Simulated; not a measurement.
# Sn2Ba2Zn2, PBE: a self-consistent calculation at fixed positions

Program: an electronic-structure code (development build), plane waves with its own PAW datasets. The cell matches entry 1527804 of the Crystallography Open Database, at 1.044 times its volume per atom.

## Input

Lengths are in Å, energies in eV and positions fractional. Keys for the starting density, mixing and convergence are left out.

```yaml
crystal:
  lattice:
    - [4.76731771, 0.0, 0.0]
    - [-2.38365886, 4.12861483, 0.0]
    - [0.0, 0.0, 9.98610518]
  atoms:
    - { symbol: Sn, position: [0.3333, 0.6667, 0.25] }
    - { symbol: Sn, position: [0.6666, 0.3333, 0.75] }
    - { symbol: Ba, position: [0.0, 0.0, 0.0] }
    - { symbol: Ba, position: [0.0, 0.0, 0.5] }
    - { symbol: Zn, position: [0.3333, 0.6667, 0.75] }
    - { symbol: Zn, position: [0.6666, 0.3333, 0.25] }
kpoints:
  mp_grid: { grid: [4, 4, 2], shift: [0.0, 0.0, 0.0] }
magnetization:
  spin_polarized: false
scf:
  occupations: { method: fermi_dirac, width: 0.0465 }
hamiltonian:
  pseudopotentials: { kind: paw }
  xc: pbe
basis:
  ecutwfc: 420
```

## Result

- Free energy: -30588.6053 eV per cell, -5098.1009 eV per atom (its zero depends on the PAW datasets)
- Energy extrapolated to zero smearing: -30588.5973 eV per cell
- Valence electrons: 72
- k-points at the start of the run: 14
- Spin: not polarised

Electrons near each atom are the smooth valence density's integral over a sphere (radii in Å: Sn 1.40, Ba 1.40, Zn 1.40). The spheres may overlap, only waves up to 11 Å⁻¹ are summed, and the values aren't ionic charges.

| Atom | Electrons |
|---|---|
| Sn 1 | 12.28 |
| Sn 2 | 12.28 |
| Ba 3 | 7.36 |
| Ba 4 | 7.36 |
| Zn 5 | 11.15 |
| Zn 6 | 11.15 |

Long-wave Fourier components of the smooth valence density, as the integral over the cell of the density times exp(-iG·r), in electrons:

| h k l | d, Å | Re | Im |
|---|---|---|---|
| 0 0 2 | 4.993 | -30.5 | 0.00 |
| 1 0 0 | 4.129 | -9.40 | -0.01 |
| 1 -1 0 | 4.129 | -9.40 | -0.01 |
| 0 1 0 | 4.129 | -9.38 | 0.00 |
| 1 0 1 | 3.815 | -0.68 | 0.00 |
| 1 0 -1 | 3.815 | 0.68 | 0.00 |
| 1 -1 1 | 3.815 | 0.68 | 0.00 |
| 1 -1 -1 | 3.815 | -0.68 | 0.00 |
| 0 1 1 | 3.815 | 0.68 | 0.00 |
| 0 1 -1 | 3.815 | -0.68 | 0.00 |
| 1 0 2 | 3.182 | 24.8 | 0.01 |
| 1 0 -2 | 3.182 | 24.8 | 0.01 |
| 1 -1 2 | 3.182 | 24.8 | 0.01 |
| 1 -1 -2 | 3.182 | 24.8 | 0.01 |

This state isn't known to be the ground state.
